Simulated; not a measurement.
# Si4Rh4Lu4, PBE with spin-orbit coupling: a self-consistent calculation at fixed positions

Program: an electronic-structure code (development build), plane waves with its own PAW datasets. The cell is a known structure type with other elements put in, at an estimated volume. It was generated, and needn't be a real material.

## Input

Lengths are in Å, energies in eV and positions fractional. Keys for the starting density, mixing and convergence are left out.

```yaml
crystal:
  lattice:
    - [6.674895, 0.0, 0.0]
    - [0.0, 4.177755, 0.0]
    - [0.0, 0.0, 7.425028]
  atoms:
    - { symbol: Si, position: [0.788, 0.25, 0.607] }
    - { symbol: Si, position: [0.712, 0.75, 0.107] }
    - { symbol: Si, position: [0.288, 0.25, 0.893] }
    - { symbol: Si, position: [0.212, 0.75, 0.393] }
    - { symbol: Rh, position: [0.155, 0.25, 0.561] }
    - { symbol: Rh, position: [0.345, 0.75, 0.061] }
    - { symbol: Rh, position: [0.655, 0.25, 0.939] }
    - { symbol: Rh, position: [0.845, 0.75, 0.439] }
    - { symbol: Lu, position: [0.506, 0.25, 0.301] }
    - { symbol: Lu, position: [0.994, 0.75, 0.801] }
    - { symbol: Lu, position: [0.006, 0.25, 0.199] }
    - { symbol: Lu, position: [0.494, 0.75, 0.699] }
kpoints:
  mp_grid: { grid: [3, 4, 3], shift: [0.0, 0.0, 0.0] }
magnetization:
  noncollinear: true
  spin_orbit: true
scf:
  occupations: { method: fermi_dirac }
hamiltonian:
  pseudopotentials: { kind: paw_fr }
  xc: pbe
basis:
  ecutwfc: 420
```

## Result

- Free energy: -87173.0347 eV per cell, -7264.4196 eV per atom (its zero depends on the PAW datasets)
- Energy extrapolated to zero smearing: -87172.9578 eV per cell
- Valence electrons: 184
- k-points at the start of the run: 12
- Spin: spinor wavefunctions, with every site's spin moment under 0.01 μB

Electrons near each atom are the smooth valence density's integral over a sphere (radii in Å: Si 1.40, Rh 1.40, Lu 1.40). The spheres may overlap, only waves up to 11 Å⁻¹ are summed, and the values aren't ionic charges.

| Atom | Electrons |
|---|---|
| Si 1 | 3.66 |
| Si 2 | 3.66 |
| Si 3 | 3.66 |
| Si 4 | 3.66 |
| Rh 5 | 16.47 |
| Rh 6 | 16.47 |
| Rh 7 | 16.47 |
| Rh 8 | 16.47 |
| Lu 9 | 22.98 |
| Lu 10 | 22.98 |
| Lu 11 | 22.98 |
| Lu 12 | 22.98 |

Long-wave Fourier components of the smooth valence density, as its integral over the cell times exp(-iG·r), in electrons:

| h k l | d, Å | Re | Im |
|---|---|---|---|
| 1 0 1 | 4.964 | -4.74 | 0.00 |
| 1 0 -1 | 4.964 | -4.74 | 0.00 |
| 0 0 2 | 3.712 | -24.0 | 0.00 |
| 0 1 1 | 3.641 | -49.4 | 0.00 |
| 0 1 -1 | 3.641 | 49.4 | 0.00 |
| 2 0 0 | 3.337 | 50.4 | 0.00 |
| 1 0 2 | 3.244 | -22.7 | 0.00 |
| 1 0 -2 | 3.244 | 22.7 | 0.00 |
| 1 1 1 | 3.196 | 29.9 | 0.00 |
| 1 1 -1 | 3.196 | 29.9 | 0.00 |
| 1 -1 1 | 3.196 | -29.9 | 0.00 |
| 1 -1 -1 | 3.196 | -29.9 | 0.00 |
| 2 0 1 | 3.044 | 8.80 | 0.00 |
| 2 0 -1 | 3.044 | -8.80 | 0.00 |

This state isn't known to be the ground state.
